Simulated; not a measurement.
# Se2NYb, ωPBEh: a self-consistent calculation at fixed positions

Program: an electronic-structure code (development build), plane waves with its own PAW datasets. The cell is a known structure type with other elements put in, then strained and with its atoms displaced. It was generated, and needn't be a real material.

## Input

Lengths are in Å, energies in eV and positions fractional. Keys for the starting density, mixing and convergence are left out.

```yaml
crystal:
  lattice:
    - [0.011694, 3.624262, 0.025004]
    - [3.041567, -1.802003, -0.027071]
    - [-0.975786, 1.760135, -6.949627]
  atoms:
    - { symbol: Se, position: [0.696769, 0.675408, 0.189843] }
    - { symbol: Se, position: [0.181759, 0.346597, 0.801028] }
    - { symbol: "N", position: [0.461339, 0.894368, 0.966333] }
    - { symbol: Yb, position: [0.936484, 0.449589, 0.545009], spin: 1.0 }
kpoints:
  mp_grid: { grid: [6, 6, 3], shift: [0, 0, 0] }
magnetization:
  spin_polarized: true
scf:
  occupations: { method: fermi_dirac }
hamiltonian:
  pseudopotentials: { kind: paw }
  xc: wpbeh
basis:
  ecutwfc: 420
```

## Result

- Free energy: -25106.0600 eV per cell, -6276.5150 eV per atom (its zero depends on the PAW datasets)
- Energy extrapolated to zero smearing: -25106.0505 eV per cell
- Valence electrons: 61
- k-points at the start of the run: 56
- Spin: collinear
- Total spin moment of the cell: about 1.0 μB

Electrons near each atom are the smooth valence density's integral over a sphere (radii in Å: Se 1.40, N 1.02, Yb 1.40). The spheres may overlap, only waves up to 11 Å⁻¹ are summed, and the values aren't ionic charges. The spin moments are the program's own, from other spheres that don't overlap.

| Atom | Electrons | Spin moment, μB |
|---|---|---|
| Se 1 | 14.74 | 0.09 |
| Se 2 | 15.40 | 0.02 |
| N 3 | 4.45 | 0.53 |
| Yb 4 | 22.32 | 0.03 |

Long-wave Fourier components of the smooth valence density, as its integral over the cell times exp(-iG·r), in electrons:

| h k l | d, Å | Re | Im |
|---|---|---|---|
| 0 0 1 | 6.966 | -6.46 | 7.35 |
| 0 0 2 | 3.483 | 0.10 | -9.19 |
| 1 0 0 | 3.093 | 13.2 | 6.04 |
| 1 -1 1 | 3.064 | 8.62 | -5.21 |
| 0 1 0 | 3.020 | -24.4 | -2.57 |
| 1 -1 0 | 2.991 | -3.17 | 7.84 |
| 1 0 1 | 2.987 | -0.33 | 4.92 |
| 0 1 -1 | 2.918 | -4.44 | 12.7 |
| 1 0 -1 | 2.690 | -32.3 | -16.3 |
| 1 -1 2 | 2.650 | -33.7 | -2.60 |
| 0 1 1 | 2.643 | 29.9 | 2.04 |
| 1 -1 -1 | 2.513 | 25.5 | 13.0 |
| 1 0 2 | 2.494 | 22.5 | 0.87 |
| 0 1 -2 | 2.451 | -9.48 | -10.2 |

This state isn't known to be the ground state.
